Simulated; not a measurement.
# PHGeCa, PBE: a self-consistent calculation at fixed positions

Program: an electronic-structure code (development build), plane waves with its own PAW datasets. The cell is a known structure type with other elements put in, then strained and with its atoms displaced. It was generated, and needn't be a real material.

## Input

Lengths are in Å, energies in eV and positions fractional. Keys for the starting density, mixing and convergence are left out.

```yaml
crystal:
  lattice:
    - [2.11083, 3.386656, -0.035858]
    - [-2.189793, 3.432245, -0.101034]
    - [0.07536, -0.091385, 5.165736]
  atoms:
    - { symbol: P, position: [0.65086, 0.672612, 0.5593] }
    - { symbol: H, position: [0.666294, 0.663959, 0.931504] }
    - { symbol: Ge, position: [0.339537, 0.342717, 0.411334] }
    - { symbol: Ca, position: [0.004921, 0.007023, 0.003951] }
kpoints:
  mp_grid: { grid: [5, 5, 4], shift: [0.0, 0.5, 0.5] }
magnetization:
  spin_polarized: false
scf:
  occupations: { method: fermi_dirac }
  lower_state_search: "off"
hamiltonian:
  pseudopotentials: { kind: paw }
  xc: pbe
basis:
  ecutwfc: 420
```

## Result

- Free energy: -6883.6768 eV per cell, -1720.9192 eV per atom (its zero depends on the PAW datasets)
- Energy extrapolated to zero smearing: -6883.6518 eV per cell
- Valence electrons: 30
- k-points at the start of the run: 50
- Spin: not polarised

Electrons near each atom are the smooth valence density's integral over a sphere (radii in Å: P 1.39, H 0.66, Ge 1.40, Ca 1.40). The spheres may overlap, only waves up to 11 Å⁻¹ are summed, and the values aren't ionic charges.

| Atom | Electrons |
|---|---|
| P 1 | 4.47 |
| H 2 | 0.61 |
| Ge 3 | 12.96 |
| Ca 4 | 8.38 |

Long-wave Fourier components of the smooth valence density, as its integral over the cell times exp(-iG·r), in electrons:

| h k l | d, Å | Re | Im |
|---|---|---|---|
| 0 0 1 | 5.161 | -4.98 | -4.99 |
| 0 1 0 | 3.671 | -1.02 | -6.34 |
| 1 0 0 | 3.601 | -1.11 | -6.53 |
| 1 1 0 | 3.407 | 0.43 | 6.27 |
| 0 1 -1 | 3.057 | 15.8 | 3.47 |
| 1 0 1 | 2.960 | 5.40 | 8.07 |
| 1 0 -1 | 2.947 | 15.4 | 3.89 |
| 0 1 1 | 2.930 | 5.27 | 7.93 |
| 1 1 -1 | 2.893 | 3.77 | -8.47 |
| 1 1 1 | 2.796 | 13.9 | -5.28 |
| 0 0 2 | 2.581 | 10.0 | 7.16 |
| 0 1 -2 | 2.157 | -3.98 | 1.66 |
| 1 -1 0 | 2.149 | 12.7 | 0.27 |
| 1 0 2 | 2.102 | 7.44 | -6.13 |

This state isn't known to be the ground state.
